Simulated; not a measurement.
# Nb4O5FK, a composed functional: a self-consistent calculation at fixed positions

Program: an electronic-structure code (development build), plane waves with its own PAW datasets. The cell is strained, with displaced atoms. It was generated, and needn't be a real material.

## Input

Lengths are in Å, energies in eV and positions fractional. Keys for the starting density, mixing and convergence are left out.

```yaml
crystal:
  lattice:
    - [4.162224, -0.008083, -0.009928]
    - [-0.008083, 4.14602, 0.025982]
    - [-0.020016, 0.052384, 8.454322]
  atoms:
    - { symbol: Nb, position: [0.430196, 0.0175, 0.99959] }
    - { symbol: Nb, position: [0.980463, 0.490086, 0.996785] }
    - { symbol: O, position: [0.982482, 0.982163, 0.011307] }
    - { symbol: Nb, position: [0.487479, 0.528717, 0.234704] }
    - { symbol: Nb, position: [0.516479, 0.502728, 0.756378] }
    - { symbol: F, position: [0.49927, 0.524221, 0.494298] }
    - { symbol: O, position: [0.036357, 0.461904, 0.236914] }
    - { symbol: O, position: [0.504649, 0.005164, 0.240932] }
    - { symbol: O, position: [0.985505, 0.466904, 0.750107] }
    - { symbol: O, position: [0.523428, 0.977024, 0.759799] }
    - { symbol: K, position: [0.977383, 0.977959, 0.507133] }
kpoints:
  mp_grid: { grid: [4, 4, 2], shift: [0.5, 0.5, 0.5] }
magnetization:
  spin_polarized: false
scf:
  occupations: { method: fermi_dirac }
  lower_state_search: "off"
hamiltonian:
  pseudopotentials: { kind: paw }
  xc: { exchange: pbe, correlation: lyp }
basis:
  ecutwfc: 420
```

## Result

- Free energy: -23400.3332 eV per cell, -2127.3030 eV per atom (its zero depends on the PAW datasets)
- Energy extrapolated to zero smearing: -23400.3017 eV per cell
- Valence electrons: 98
- k-points at the start of the run: 16
- Spin: not polarised

Electrons near each atom are the smooth valence density's integral over a sphere (radii in Å: Nb 1.40, O 0.95, F 0.96, K 1.40). The spheres may overlap, only waves up to 11 Å⁻¹ are summed, and the values aren't ionic charges.

| Atom | Electrons |
|---|---|
| Nb 1 | 12.07 |
| Nb 2 | 11.93 |
| O 3 | 5.91 |
| Nb 4 | 11.82 |
| Nb 5 | 11.74 |
| F 6 | 6.73 |
| O 7 | 5.81 |
| O 8 | 5.79 |
| O 9 | 5.78 |
| O 10 | 5.79 |
| K 11 | 7.84 |

Long-wave Fourier components of the smooth valence density, as the integral over the cell of the density times exp(-iG·r), in electrons:

| h k l | d, Å | Re | Im |
|---|---|---|---|
| 0 0 1 | 8.454 | 17.3 | 0.04 |
| 0 0 2 | 4.227 | -2.45 | -2.25 |
| 1 0 0 | 4.162 | -12.1 | -0.90 |
| 0 1 0 | 4.146 | -12.4 | 0.85 |
| 1 0 -1 | 3.741 | 7.78 | -3.38 |
| 0 1 1 | 3.741 | 3.95 | -2.85 |
| 1 0 1 | 3.727 | 0.34 | -2.50 |
| 0 1 -1 | 3.704 | 3.25 | -2.20 |
| 0 1 2 | 2.978 | 16.6 | 0.77 |
| 1 0 -2 | 2.973 | 17.6 | -0.09 |
| 1 0 2 | 2.959 | 17.0 | -2.57 |
| 1 -1 0 | 2.943 | -1.47 | 1.98 |
| 0 1 -2 | 2.942 | 16.2 | 1.28 |
| 1 1 0 | 2.932 | -2.57 | -4.35 |

This state isn't known to be the ground state.
